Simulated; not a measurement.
# Sr2Ni2O4, LDA with spin-orbit coupling: a self-consistent calculation at fixed positions

Program: an electronic-structure code (development build), plane waves with its own PAW datasets. The cell matches entry 2002309 of the Crystallography Open Database, at 1.004 times its volume per atom.

## Input

Lengths are in Å, energies in eV and positions fractional. Keys for the starting density, mixing and convergence are left out.

```yaml
crystal:
  lattice:
    - [1.79277168, 8.19137958, 0.0]
    - [1.79277168, -8.19137958, 0.0]
    - [0.0, 0.0, -3.91996712]
  atoms:
    - { symbol: Sr, position: [0.331, 0.669, 0.75] }
    - { symbol: Sr, position: [0.669, 0.331, 0.25] }
    - { symbol: Ni, position: [0.061, 0.939, 0.75], spin: 2, spin_axis: [0.0, 0.0, -1.0] }
    - { symbol: Ni, position: [0.939, 0.061, 0.25], spin: 2, spin_axis: [0.0, 0.0, -1.0] }
    - { symbol: O, position: [0.945, 0.055, 0.75] }
    - { symbol: O, position: [0.055, 0.945, 0.25] }
    - { symbol: O, position: [0.181, 0.819, 0.75] }
    - { symbol: O, position: [0.819, 0.181, 0.25] }
kpoints:
  mp_grid: { grid: [5, 5, 5], shift: [0.5, 0.5, 0.0] }
magnetization:
  noncollinear: true
  spin_orbit: true
scf:
  occupations: { method: cold, width: 0.1463 }
hamiltonian:
  pseudopotentials: { kind: paw_fr }
  xc: lda
basis:
  ecutwfc: 420
```

## Result

- Free energy: -20662.6006 eV per cell, -2582.8251 eV per atom (its zero depends on the PAW datasets)
- Energy extrapolated to zero smearing: -20662.6083 eV per cell
- Valence electrons: 80
- k-points at the start of the run: 27
- Spin: spinor wavefunctions
- Total spin moment of the cell: about (0.0, 0.0, -0.9) μB

Electrons near each atom are the smooth valence density's integral over a sphere (radii in Å: Sr 1.40, Ni 1.38, O 0.95). The spheres may overlap, only waves up to 11 Å⁻¹ are summed, and the values aren't ionic charges. The spin moments are the program's own, under a smooth weight round each atom that overlaps its neighbours', so an atom can show some of a neighbour's spin and they needn't add up to the total.

| Atom | Electrons | Spin moment (x, y, z), μB |
|---|---|---|
| Sr 1 | 8.14 | 0.00, 0.00, 0.00 |
| Sr 2 | 8.14 | 0.00, 0.00, 0.00 |
| Ni 3 | 18.06 | 0.00, 0.00, -0.36 |
| Ni 4 | 18.06 | 0.00, 0.00, -0.36 |
| O 5 | 5.62 | 0.00, 0.00, -0.12 |
| O 6 | 5.62 | 0.00, 0.00, -0.12 |
| O 7 | 5.59 | 0.00, 0.00, -0.02 |
| O 8 | 5.59 | 0.00, 0.00, -0.02 |

Long-wave Fourier components of the smooth valence density, as its integral over the cell times exp(-iG·r), in electrons:

| h k l | d, Å | Re | Im |
|---|---|---|---|
| 1 -1 0 | 8.191 | 16.9 | 0.00 |
| 2 -2 0 | 4.096 | -4.30 | 0.00 |
| 1 -1 1 | 3.536 | 12.0 | 0.00 |
| 1 -1 -1 | 3.536 | -12.0 | 0.00 |
| 0 1 0 | 3.503 | 34.5 | 0.00 |
| 1 0 0 | 3.503 | 34.5 | 0.00 |
| 1 -2 0 | 2.997 | 16.0 | 0.00 |
| 2 -1 0 | 2.997 | 16.0 | 0.00 |
| 2 -2 1 | 2.832 | 17.1 | 0.00 |
| 2 -2 -1 | 2.832 | -17.1 | 0.00 |
| 3 -3 0 | 2.731 | -5.73 | 0.00 |
| 0 1 1 | 2.612 | -20.8 | 0.00 |
| 0 1 -1 | 2.612 | 20.8 | 0.00 |
| 1 0 1 | 2.612 | 20.8 | 0.00 |

This state isn't known to be the ground state.
